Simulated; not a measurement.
# Fe2Al2, LDA: a self-consistent calculation at fixed positions

Program: an electronic-structure code (development build), plane waves with its own PAW datasets. The cell is a known structure type with other elements put in, at an estimated volume, with no exact symmetry. It was generated, and needn't be a real material.

## Input

Lengths are in Å, energies in eV and positions fractional. Keys for the starting density, mixing and convergence are left out.

```yaml
crystal:
  lattice:
    - [2.908772, 0.033625, 0.040825]
    - [0.033625, 2.939784, -0.042045]
    - [0.08165, -0.08409, 5.835526]
  atoms:
    - { symbol: Fe, position: [0.522184, 0.47861, 0.2239305], spin: 2.97, spin_axis: [0.3713, 0.81443, 0.44591] }
    - { symbol: Al, position: [0.973462, 0.971337, 0.49428] }
    - { symbol: Fe, position: [0.522184, 0.47861, 0.7239305], spin: 2.97, spin_axis: [-0.07768, 0.48685, 0.87003] }
    - { symbol: Al, position: [0.973462, 0.971337, 0.99428] }
kpoints:
  mp_grid: { grid: [6, 6, 3], shift: [0.5, 0.0, 0.5] }
magnetization:
  noncollinear: true
  spin_orbit: false
scf:
  occupations: { method: gaussian, width: 0.2613 }
hamiltonian:
  pseudopotentials: { kind: paw }
  xc: lda
basis:
  ecutwfc: 420
```

## Result

The moments were held by a constraint that the input above leaves out: spin_locking {"lock_directions": true}.

- Free energy: -9866.8264 eV per cell, -2466.7066 eV per atom (its zero depends on the PAW datasets)
- Energy extrapolated to zero smearing: -9866.7447 eV per cell
- Valence electrons: 38
- k-points at the start of the run: 54
- Spin: spinor wavefunctions
- Total spin moment of the cell: about (0.2, 0.9, 0.9) μB

Electrons near each atom are the smooth valence density's integral over a sphere (radii in Å: Fe 1.40, Al 1.40). The spheres may overlap, only waves up to 11 Å⁻¹ are summed, and the values aren't ionic charges. The spin moments are the program's own, under a smooth weight round each atom that overlaps its neighbours', so an atom can show some of a neighbour's spin and they needn't add up to the total.

| Atom | Electrons | Spin moment (x, y, z), μB |
|---|---|---|
| Fe 1 | 15.98 | 0.26, 0.57, 0.32 |
| Al 2 | 2.61 | 0.00, 0.00, 0.00 |
| Fe 3 | 15.98 | -0.05, 0.35, 0.61 |
| Al 4 | 2.61 | 0.00, 0.00, 0.00 |

Long-wave Fourier components of the smooth valence density, as its integral over the cell times exp(-iG·r), in electrons:

| h k l | d, Å | Re | Im |
|---|---|---|---|
| 0 1 0 | 2.938 | -21.5 | -2.86 |
| 0 0 2 | 2.916 | -20.4 | -7.28 |
| 1 0 0 | 2.907 | -21.4 | 3.38 |
| 0 1 -2 | 2.101 | 17.0 | -3.38 |
| 1 1 0 | 2.091 | 17.3 | -0.14 |
| 1 0 2 | 2.089 | 17.0 | 3.23 |
| 1 -1 0 | 2.043 | 16.2 | -4.59 |
| 0 1 2 | 2.040 | 15.0 | 7.52 |
| 1 0 -2 | 2.030 | 14.9 | -7.63 |
| 1 -1 2 | 1.706 | -14.4 | -0.77 |
| 1 1 -2 | 1.700 | -13.6 | 4.49 |
| 1 1 2 | 1.699 | -13.6 | -4.58 |
| 1 -1 -2 | 1.642 | -11.4 | 7.60 |
| 0 2 0 | 1.469 | 10.8 | 2.96 |
